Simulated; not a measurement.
# F6CoSnPd, PBE: a self-consistent calculation at fixed positions

Program: an electronic-structure code (development build), plane waves with its own PAW datasets. The cell is a crystal's, with a point defect. It was generated, and needn't be a real material.

## Input

Lengths are in Å, energies in eV and positions fractional. Keys for the starting density, mixing and convergence are left out.

```yaml
crystal:
  lattice:
    - [5.124976, -0.079967, -0.039105]
    - [-2.631741, 4.644296, 0.003951]
    - [0.011317, -3.085594, 4.793419]
  atoms:
    - { symbol: F, position: [0.410655, 0.19903, 0.255372] }
    - { symbol: F, position: [0.018621, 0.40674, 0.22225] }
    - { symbol: F, position: [0.831902, 0.864073, 0.277426] }
    - { symbol: F, position: [0.567618, 0.767479, 0.736903] }
    - { symbol: F, position: [0.961896, 0.504054, 0.732093] }
    - { symbol: F, position: [0.229521, 0.220971, 0.780754] }
    - { symbol: Co, position: [0.470995, 0.943945, 0.514482] }
    - { symbol: Sn, position: [0.968971, 0.992406, 0.020218] }
    - { symbol: Pd, position: [0.378833, 0.677516, 0.967145] }
kpoints:
  mp_grid: { grid: [4, 5, 4], shift: [0.0, 0.5, 0.0] }
magnetization:
  spin_polarized: false
scf:
  occupations: { method: fermi_dirac }
  lower_state_search: "off"
hamiltonian:
  pseudopotentials: { kind: paw }
  xc: pbe
basis:
  ecutwfc: 420
```

## Result

- Free energy: -22963.5470 eV per cell, -2551.5052 eV per atom (its zero depends on the PAW datasets)
- Energy extrapolated to zero smearing: -22963.3683 eV per cell
- Valence electrons: 91
- k-points at the start of the run: 42
- Spin: not polarised

Electrons near each atom are the smooth valence density's integral over a sphere (radii in Å: F 0.96, Co 1.39, Sn 1.40, Pd 1.40). The spheres may overlap, only waves up to 11 Å⁻¹ are summed, and the values aren't ionic charges.

| Atom | Electrons |
|---|---|
| F 1 | 6.68 |
| F 2 | 6.79 |
| F 3 | 6.76 |
| F 4 | 6.93 |
| F 5 | 6.69 |
| F 6 | 6.77 |
| Co 7 | 15.96 |
| Sn 8 | 13.07 |
| Pd 9 | 18.38 |

Long-wave Fourier components of the smooth valence density, as its integral over the cell times exp(-iG·r), in electrons:

| h k l | d, Å | Re | Im |
|---|---|---|---|
| 0 0 1 | 4.782 | 10.2 | 2.83 |
| 0 1 -1 | 4.392 | -2.33 | 12.0 |
| 1 -1 0 | 4.337 | -3.42 | 20.6 |
| 1 0 0 | 4.204 | -9.26 | -11.0 |
| 0 1 0 | 3.861 | 13.2 | 13.2 |
| 1 -1 1 | 3.817 | 11.5 | 7.93 |
| 1 0 -1 | 3.790 | 8.16 | -0.28 |
| 0 1 -2 | 2.839 | 19.4 | 18.9 |
| 1 -1 -1 | 2.827 | 22.2 | 13.1 |
| 1 0 1 | 2.763 | 16.6 | -11.5 |
| 1 -2 1 | 2.669 | 12.7 | -5.40 |
| 1 1 -1 | 2.597 | 11.8 | 4.97 |
| 2 -1 0 | 2.561 | 14.3 | -1.57 |
| 0 1 1 | 2.427 | -14.4 | -1.98 |

This state isn't known to be the ground state.
